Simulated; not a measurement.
# SnIr2, a composed functional: a self-consistent calculation at fixed positions

Program: an electronic-structure code (development build), plane waves with its own PAW datasets. The cell is a known structure type with other elements put in, then strained and with its atoms displaced. It was generated, and needn't be a real material.

## Input

Lengths are in Å, energies in eV and positions fractional. Keys for the starting density, mixing and convergence are left out.

```yaml
crystal:
  lattice:
    - [-0.083353, 3.385188, 3.454198]
    - [3.390938, -0.026442, 3.397287]
    - [3.304723, 3.242062, 0.059773]
  atoms:
    - { symbol: Sn, position: [0.004621, 0.035261, 0.976191] }
    - { symbol: Ir, position: [0.225454, 0.266891, 0.261395] }
    - { symbol: Ir, position: [0.749993, 0.74637, 0.729343] }
kpoints:
  mp_grid: { grid: [5, 5, 5], shift: [0.0, 0.5, 0.5] }
magnetization:
  spin_polarized: false
scf:
  occupations: { method: fermi_dirac }
  lower_state_search: "off"
hamiltonian:
  pseudopotentials: { kind: paw }
  xc:
    exchange: { pbe: { weight: 1.0, kappa: 0.562, mu: 0.1013 } }
    correlation: pbesol
basis:
  ecutwfc: 420
```

## Result

- Free energy: -29443.6709 eV per cell, -9814.5570 eV per atom (its zero depends on the PAW datasets)
- Energy extrapolated to zero smearing: -29443.6037 eV per cell
- Valence electrons: 48
- k-points at the start of the run: 63
- Spin: not polarised

Electrons near each atom are the smooth valence density's integral over a sphere (radii in Å: Sn 1.40, Ir 1.40). The spheres may overlap, only waves up to 11 Å⁻¹ are summed, and the values aren't ionic charges.

| Atom | Electrons |
|---|---|
| Sn 1 | 12.20 |
| Ir 2 | 15.51 |
| Ir 3 | 15.49 |

Long-wave Fourier components of the smooth valence density, as its integral over the cell times exp(-iG·r), in electrons:

| h k l | d, Å | Re | Im |
|---|---|---|---|
| 1 0 0 | 4.001 | 11.8 | -0.14 |
| 0 1 0 | 3.912 | 7.94 | -2.09 |
| 1 1 1 | 3.870 | 11.8 | -0.84 |
| 0 0 1 | 3.779 | 6.99 | 1.36 |
| 1 1 0 | 3.394 | -13.4 | -3.04 |
| 0 1 1 | 3.386 | -12.8 | -0.38 |
| 1 0 1 | 3.322 | -12.8 | -1.23 |
| 1 -1 0 | 2.434 | 21.8 | 3.08 |
| 2 1 1 | 2.417 | 21.8 | 1.33 |
| 1 2 1 | 2.400 | 21.2 | -1.71 |
| 1 0 -1 | 2.395 | 21.3 | -0.43 |
| 0 1 -1 | 2.334 | 20.4 | -3.31 |
| 1 1 2 | 2.314 | 20.4 | 1.63 |
| 1 -1 -1 | 2.074 | 2.48 | -0.01 |

This state isn't known to be the ground state.
